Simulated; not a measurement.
# CaAl2Ge2, a composed functional: a self-consistent calculation at fixed positions

Program: an electronic-structure code (development build), plane waves with its own PAW datasets. The cell is a known structure type with other elements put in, at an estimated volume, with no exact symmetry. It was generated, and needn't be a real material.

## Input

Lengths are in Å, energies in eV and positions fractional. Keys for the starting density, mixing and convergence are left out.

```yaml
crystal:
  lattice:
    - [2.13043828, 3.62865299, -0.01404766]
    - [-2.12029208, 3.6227953, -0.04495711]
    - [0.05347429, -0.05893494, 7.25851501]
  atoms:
    - { symbol: Ca, position: [0.995454, 0.970634, 0.003251] }
    - { symbol: Al, position: [0.304893, 0.371018, 0.63916] }
    - { symbol: Al, position: [0.677354, 0.649947, 0.357929] }
    - { symbol: Ge, position: [0.308504, 0.303825, 0.269667] }
    - { symbol: Ge, position: [0.681486, 0.662772, 0.747137] }
kpoints:
  mp_grid: { grid: [5, 5, 3], shift: [0.0, 0.0, 0.0] }
magnetization:
  spin_polarized: false
scf:
  occupations: { method: fermi_dirac }
  lower_state_search: "off"
hamiltonian:
  pseudopotentials: { kind: paw }
  xc: { exchange: { pbe: 0.66, rpbe: 0.34 }, correlation: lyp }
basis:
  ecutwfc: 420
```

## Result

- Free energy: -11493.3581 eV per cell, -2298.6716 eV per atom (its zero depends on the PAW datasets)
- Energy extrapolated to zero smearing: -11493.3436 eV per cell
- Valence electrons: 44
- k-points at the start of the run: 38
- Spin: not polarised

Electrons near each atom are the smooth valence density's integral over a sphere (radii in Å: Ca 1.40, Al 1.40, Ge 1.40). The spheres may overlap, only waves up to 11 Å⁻¹ are summed, and the values aren't ionic charges.

| Atom | Electrons |
|---|---|
| Ca 1 | 8.46 |
| Al 2 | 2.09 |
| Al 3 | 2.09 |
| Ge 4 | 13.22 |
| Ge 5 | 13.18 |

Long-wave Fourier components of the smooth valence density, as its integral over the cell times exp(-iG·r), in electrons:

| h k l | d, Å | Re | Im |
|---|---|---|---|
| 0 0 1 | 7.257 | 4.04 | -0.09 |
| 1 0 0 | 3.671 | -2.71 | -0.12 |
| 0 1 0 | 3.662 | -4.11 | 0.29 |
| 0 0 2 | 3.629 | -15.2 | 1.98 |
| 1 1 0 | 3.625 | -8.83 | -0.58 |
| 0 1 -1 | 3.297 | 24.6 | 4.27 |
| 1 0 1 | 3.282 | -11.0 | 0.54 |
| 1 0 -1 | 3.270 | 24.7 | 1.90 |
| 1 1 -1 | 3.264 | -6.83 | -1.31 |
| 0 1 1 | 3.242 | -10.5 | 0.00 |
| 1 1 1 | 3.222 | 21.3 | 2.48 |
| 0 1 -2 | 2.605 | 10.4 | 2.16 |
| 1 0 2 | 2.587 | 13.7 | -0.77 |
| 1 1 -2 | 2.586 | 17.6 | 4.50 |

This state isn't known to be the ground state.
